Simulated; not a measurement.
# YPt3, PBEsol: a self-consistent calculation at fixed positions

Program: an electronic-structure code (development build), plane waves with its own PAW datasets. The cell is a known structure type with other elements put in, at an estimated volume. It was generated, and needn't be a real material.

## Input

Lengths are in Å, energies in eV and positions fractional. Keys for the starting density, mixing and convergence are left out.

```yaml
crystal:
  lattice:
    - [4.044209, 0.0, 0.0]
    - [0.0, 4.044209, 0.0]
    - [0.0, 0.0, 4.044209]
  atoms:
    - { symbol: "Y", position: [0.0, 0.0, 0.0] }
    - { symbol: Pt, position: [0.0, 0.5, 0.5] }
    - { symbol: Pt, position: [0.5, 0.0, 0.5] }
    - { symbol: Pt, position: [0.5, 0.5, 0.0] }
kpoints:
  mp_grid: { grid: [5, 5, 5], shift: [0.5, 0.5, 0.5] }
magnetization:
  spin_polarized: false
scf:
  occupations: { method: fermi_dirac, width: 0.0643 }
  lower_state_search: "off"
hamiltonian:
  pseudopotentials: { kind: paw }
  xc: pbesol
basis:
  ecutwfc: 420
```

## Result

- Free energy: -40950.4973 eV per cell, -10237.6243 eV per atom (its zero depends on the PAW datasets)
- Energy extrapolated to zero smearing: -40950.4781 eV per cell
- Valence electrons: 65
- k-points at the start of the run: 10
- Spin: not polarised

Electrons near each atom are the smooth valence density's integral over a sphere (radii in Å: Y 1.40, Pt 1.40). The spheres may overlap, only waves up to 11 Å⁻¹ are summed, and the values aren't ionic charges.

| Atom | Electrons |
|---|---|
| Y 1 | 9.25 |
| Pt 2 | 17.08 |
| Pt 3 | 17.08 |
| Pt 4 | 17.08 |

Long-wave Fourier components of the smooth valence density, as its integral over the cell times exp(-iG·r), in electrons:

| h k l | d, Å | Re | Im |
|---|---|---|---|
| 0 0 1 | 4.044 | -6.42 | 0.00 |
| 0 1 0 | 4.044 | -6.42 | 0.00 |
| 1 0 0 | 4.044 | -6.42 | 0.00 |
| 0 1 1 | 2.860 | -5.37 | 0.00 |
| 0 1 -1 | 2.860 | -5.37 | 0.00 |
| 1 0 1 | 2.860 | -5.37 | 0.00 |
| 1 0 -1 | 2.860 | -5.37 | 0.00 |
| 1 1 0 | 2.860 | -5.37 | 0.00 |
| 1 -1 0 | 2.860 | -5.37 | 0.00 |
| 1 1 1 | 2.335 | 28.0 | 0.00 |
| 1 1 -1 | 2.335 | 28.0 | 0.00 |
| 1 -1 1 | 2.335 | 28.0 | 0.00 |
| 1 -1 -1 | 2.335 | 28.0 | 0.00 |
| 0 0 2 | 2.022 | 22.3 | 0.00 |

This state isn't known to be the ground state.
